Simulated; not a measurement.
# Tl2Cl2, r2SCAN: a self-consistent calculation at fixed positions

Program: an electronic-structure code (development build), plane waves with its own PAW datasets. The cell is strained, with displaced atoms. It was generated, and needn't be a real material.

## Input

Lengths are in Å, energies in eV and positions fractional. Keys for the starting density, mixing and convergence are left out.

```yaml
crystal:
  lattice:
    - [7.708006, 0.012572, -0.010043]
    - [0.006286, 3.81853, -0.01355]
    - [-0.005021, -0.01355, 3.887891]
  atoms:
    - { symbol: Tl, position: [0.991294, 0.999143, 0.988045] }
    - { symbol: Tl, position: [0.504179, 0.00302, 0.018922] }
    - { symbol: Cl, position: [0.248304, 0.509546, 0.497926] }
    - { symbol: Cl, position: [0.758758, 0.500684, 0.49528] }
kpoints:
  mp_grid: { grid: [3, 5, 5], shift: [0.5, 0.0, 0.0] }
magnetization:
  spin_polarized: false
scf:
  occupations: { method: fermi_dirac }
  lower_state_search: "off"
hamiltonian:
  pseudopotentials: { kind: paw }
  xc: r2scan
basis:
  ecutwfc: 500
```

## Result

- Free energy: -25088.8919 eV per cell, -6272.2230 eV per atom (its zero depends on the PAW datasets)
- Energy extrapolated to zero smearing: -25088.8919 eV per cell
- Valence electrons: 40
- k-points at the start of the run: 38
- Spin: not polarised

Electrons near each atom are the smooth valence density's integral over a sphere (radii in Å: Tl 1.40, Cl 1.28). The spheres may overlap, only waves up to 11 Å⁻¹ are summed, and the values aren't ionic charges.

| Atom | Electrons |
|---|---|
| Tl 1 | 11.13 |
| Tl 2 | 11.11 |
| Cl 3 | 6.17 |
| Cl 4 | 6.18 |

Long-wave Fourier components of the smooth valence density, as the integral over the cell of the density times exp(-iG·r), in electrons:

| h k l | d, Å | Re | Im |
|---|---|---|---|
| 1 0 0 | 7.708 | 0.42 | 0.91 |
| 0 0 1 | 3.888 | 7.69 | -0.57 |
| 2 0 0 | 3.854 | 7.71 | 0.90 |
| 0 1 0 | 3.818 | 7.72 | 0.18 |
| 1 0 -1 | 3.475 | -0.31 | -0.86 |
| 1 0 1 | 3.468 | -0.18 | 2.17 |
| 1 1 0 | 3.426 | -0.04 | 0.83 |
| 1 -1 0 | 3.417 | -0.51 | 0.45 |
| 2 0 -1 | 2.741 | 18.6 | 0.22 |
| 0 1 -1 | 2.734 | 18.5 | -0.14 |
| 2 0 1 | 2.733 | 18.4 | -0.06 |
| 2 1 0 | 2.717 | 18.4 | -0.20 |
| 0 1 1 | 2.715 | 18.3 | -0.42 |
| 2 -1 0 | 2.708 | 18.3 | 0.36 |

This state isn't known to be the ground state.
